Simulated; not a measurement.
# F6Cr2K2, a composed functional +U: a self-consistent calculation at fixed positions

Program: an electronic-structure code (development build), plane waves with its own PAW datasets. The cell is a slab in vacuum. It was generated, and needn't be a real material.

## Input

Lengths are in Å, energies in eV and positions fractional. Keys for the starting density, mixing and convergence are left out.

```yaml
crystal:
  lattice:
    - [8.018523, 0.0, 0.0]
    - [-0.036986, -5.923299, 0.0]
    - [0.0, 0.0, 18.79719732]
  atoms:
    - { symbol: F, position: [0.609683, 0.612859, 0.54780493] }
    - { symbol: F, position: [0.139872, 0.645443, 0.52437233] }
    - { symbol: F, position: [0.141399, 0.13939, 0.54615125] }
    - { symbol: F, position: [0.630302, 0.129136, 0.53459339] }
    - { symbol: F, position: [0.891228, 0.870546, 0.47635797] }
    - { symbol: F, position: [0.367808, 0.897136, 0.45219507] }
    - { symbol: Cr, position: [0.149428, 0.854271, 0.47336281], spin: 3.0 }
    - { symbol: K, position: [0.375534, 0.379256, 0.45683067] }
    - { symbol: K, position: [0.892709, 0.388816, 0.46598431] }
    - { symbol: Cr, position: [0.637302, 0.879659, 0.46218022], spin: 3.0 }
kpoints:
  mp_grid: { grid: [3, 3, 1], shift: [0.0, 0.0, 0.0] }
magnetization:
  spin_polarized: true
scf:
  occupations: { method: methfessel_paxton, width: 0.0176 }
hamiltonian:
  pseudopotentials: { kind: paw }
  xc: { exchange: r2scan, correlation: pbe }
  hubbard: { projectors: atomic, sites: [{ species: Cr, l: d, u_eff: 4.64 }] }
efield:
  axis: 3
  dipole_correction: true
basis:
  ecutwfc: 500
```

## Result

- Free energy: -14706.3442 eV per cell, -1470.6344 eV per atom (its zero depends on the PAW datasets)
- Energy extrapolated to zero smearing: -14706.3442 eV per cell
- Valence electrons: 88
- k-points at the start of the run: 5
- Spin: collinear
- Total spin moment of the cell: about 8.0 μB

Electrons near each atom are the smooth valence density's integral over a sphere (radii in Å: F 0.96, Cr 1.40, K 1.40). The spheres may overlap, only waves up to 11 Å⁻¹ are summed, and the values aren't ionic charges. The spin moments are the program's own, from other spheres that don't overlap.

| Atom | Electrons | Spin moment, μB |
|---|---|---|
| F 1 | 6.64 | -0.08 |
| F 2 | 6.96 | 0.02 |
| F 3 | 6.69 | 0.00 |
| F 4 | 6.68 | -0.08 |
| F 5 | 6.76 | -0.02 |
| F 6 | 6.82 | -0.01 |
| Cr 7 | 14.83 | 2.34 |
| K 8 | 7.81 | 0.01 |
| K 9 | 7.80 | 0.01 |
| Cr 10 | 12.87 | 3.15 |

Long-wave Fourier components of the smooth valence density, as its integral over the cell times exp(-iG·r), in electrons:

| h k l | d, Å | Re | Im |
|---|---|---|---|
| 0 0 1 | 18.797 | -84.7 | -5.72 |
| 0 0 2 | 9.399 | 75.4 | 10.6 |
| 1 0 0 | 8.018 | -0.77 | -3.25 |
| 1 0 1 | 7.375 | -0.52 | 3.78 |
| 1 0 -1 | 7.375 | 1.17 | 2.38 |
| 0 0 3 | 6.266 | -61.6 | -14.3 |
| 1 0 2 | 6.100 | 2.42 | -3.86 |
| 1 0 -2 | 6.100 | -0.58 | -1.40 |
| 0 1 0 | 5.923 | 15.0 | 16.8 |
| 0 1 1 | 5.649 | -10.9 | -19.3 |
| 0 1 -1 | 5.649 | -18.3 | -13.5 |
| 0 1 2 | 5.011 | 6.35 | 20.8 |
| 0 1 -2 | 5.011 | 20.3 | 9.76 |
| 1 0 3 | 4.937 | -4.58 | 3.44 |

This state isn't known to be the ground state.
